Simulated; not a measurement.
# Ba2F2Zn2Sb2, a composed functional: a self-consistent calculation at fixed positions

Program: an electronic-structure code (development build), plane waves with its own PAW datasets. The cell is strained, with displaced atoms. It was generated, and needn't be a real material.

## Input

Lengths are in Å, energies in eV and positions fractional. Keys for the starting density, mixing and convergence are left out.

```yaml
crystal:
  lattice:
    - [4.347363, 0.050952, 0.025866]
    - [0.050952, 4.429065, -0.04155]
    - [0.05699, -0.091546, 9.615779]
  atoms:
    - { symbol: Ba, position: [0.76758, 0.725976, 0.381998] }
    - { symbol: Ba, position: [0.231376, 0.310257, 0.681624] }
    - { symbol: F, position: [0.255494, 0.804084, 0.506661] }
    - { symbol: F, position: [0.709668, 0.226084, 0.494665] }
    - { symbol: Zn, position: [0.229676, 0.791138, 0.01443] }
    - { symbol: Zn, position: [0.751284, 0.205486, 0.99854] }
    - { symbol: Sb, position: [0.275627, 0.365149, 0.2144] }
    - { symbol: Sb, position: [0.78935, 0.750745, 0.819432] }
kpoints:
  mp_grid: { grid: [3, 3, 1], shift: [0, 0, 0] }
magnetization:
  spin_polarized: false
scf:
  occupations: { method: cold, width: 0.0446 }
hamiltonian:
  pseudopotentials: { kind: paw }
  xc: { preset: r2scan0, exx: 0.296 }
basis:
  ecutwfc: 500
```

## Result

The hybrid ran on the mesh above. Its free energy and density were then corrected to a 4×4×2 mesh, by adding the change that an r2SCAN run showed between the two meshes.

- Free energy: -33202.1271 eV per cell, -4150.2659 eV per atom (its zero depends on the PAW datasets)
- Valence electrons: 88
- k-points at the start of the run: 5
- Spin: not polarised

Electrons near each atom are the smooth valence density's integral over a sphere (radii in Å: Ba 1.40, F 0.96, Zn 1.40, Sb 1.40). The spheres may overlap, only waves up to 11 Å⁻¹ are summed, and the values aren't ionic charges.

| Atom | Electrons |
|---|---|
| Ba 1 | 7.45 |
| Ba 2 | 7.37 |
| F 3 | 6.78 |
| F 4 | 6.78 |
| Zn 5 | 11.05 |
| Zn 6 | 11.02 |
| Sb 7 | 13.20 |
| Sb 8 | 13.34 |

Long-wave Fourier components of the smooth valence density, as its integral over the cell times exp(-iG·r), in electrons:

| h k l | d, Å | Re | Im |
|---|---|---|---|
| 0 0 1 | 9.614 | 8.14 | 0.13 |
| 0 0 2 | 4.807 | 11.1 | 3.73 |
| 0 1 0 | 4.428 | -2.19 | 3.06 |
| 1 0 0 | 4.346 | 1.79 | -0.26 |
| 0 1 -1 | 4.051 | 11.5 | -4.54 |
| 0 1 1 | 3.993 | -7.85 | 7.09 |
| 1 0 1 | 3.979 | -9.31 | 4.92 |
| 1 0 -1 | 3.942 | 15.6 | -3.52 |
| 0 1 -2 | 3.288 | 28.8 | -0.12 |
| 1 0 2 | 3.244 | -21.5 | 7.65 |
| 0 1 2 | 3.226 | -0.40 | 5.37 |
| 0 0 3 | 3.205 | -3.31 | -1.23 |
| 1 0 -2 | 3.204 | 19.4 | 3.07 |
| 1 1 0 | 3.139 | 5.39 | 11.6 |

This state isn't known to be the ground state.
